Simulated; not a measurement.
# SrFeO2, revPBE0: a self-consistent calculation at fixed positions

Program: an electronic-structure code (development build), plane waves with its own PAW datasets. The cell is strained, with displaced atoms. It was generated, and needn't be a real material.

## Input

Lengths are in Å, energies in eV and positions fractional. Keys for the starting density, mixing and convergence are left out.

```yaml
crystal:
  lattice:
    - [3.963213, 0.033748, 0.023349]
    - [0.033748, 3.97077, -0.03463]
    - [0.020329, -0.03015, 3.465783]
  atoms:
    - { symbol: Sr, position: [0.507903, 0.502032, 0.491], spin: 0.0 }
    - { symbol: Fe, position: [0.014182, 0.015546, 0.948804], spin: 4.0 }
    - { symbol: O, position: [0.450646, 0.044138, 0.96496], spin: 0.0 }
    - { symbol: O, position: [0.988754, 0.52629, 0.98756], spin: 0.0 }
kpoints:
  mp_grid: { grid: [3, 3, 3], shift: [0, 0, 0] }
magnetization:
  spin_polarized: true
scf:
  occupations: { method: cold, width: 0.0709 }
hamiltonian:
  pseudopotentials: { kind: paw }
  xc: revpbe0
basis:
  ecutwfc: 420
```

## Result

The hybrid ran on the mesh above. Its free energy and density were then corrected to a 5×5×5 mesh, by adding the change that a revPBE run showed between the two meshes.

- Free energy: -9171.5626 eV per cell, -2292.8907 eV per atom (its zero depends on the PAW datasets)
- Valence electrons: 38
- k-points at the start of the run: 14
- Spin: collinear
- Total spin moment of the cell: about 4.2 μB

Electrons near each atom are the smooth valence density's integral over a sphere (radii in Å: Sr 1.40, Fe 1.40, O 0.95). The spheres may overlap, only waves up to 11 Å⁻¹ are summed, and the values aren't ionic charges. The spin moments are the program's own, from other spheres that don't overlap.

| Atom | Electrons | Spin moment, μB |
|---|---|---|
| Sr 1 | 8.13 | -0.01 |
| Fe 2 | 16.09 | 3.19 |
| O 3 | 5.82 | 0.17 |
| O 4 | 5.76 | 0.15 |

Long-wave Fourier components of the smooth valence density, as its integral over the cell times exp(-iG·r), in electrons:

| h k l | d, Å | Re | Im |
|---|---|---|---|
| 0 1 0 | 3.970 | 6.42 | -1.74 |
| 1 0 0 | 3.963 | 6.84 | -2.09 |
| 0 0 1 | 3.465 | 15.8 | 4.99 |
| 1 1 0 | 2.829 | 6.28 | -2.06 |
| 1 -1 0 | 2.781 | 7.23 | -3.54 |
| 0 1 -1 | 2.634 | 13.0 | -5.51 |
| 1 0 1 | 2.624 | 14.5 | 0.95 |
| 1 0 -1 | 2.593 | 13.3 | -4.91 |
| 0 1 1 | 2.588 | 13.9 | 2.58 |
| 1 1 -1 | 2.196 | -1.65 | -2.87 |
| 1 -1 1 | 2.191 | 0.14 | -0.65 |
| 1 1 1 | 2.187 | -0.57 | 0.44 |
| 1 -1 -1 | 2.147 | -0.64 | -4.24 |
| 0 2 0 | 1.985 | 16.0 | -4.27 |

This state isn't known to be the ground state. A hybrid can settle in a wrong state on a partly filled d or f shell, so these values are doubtful.
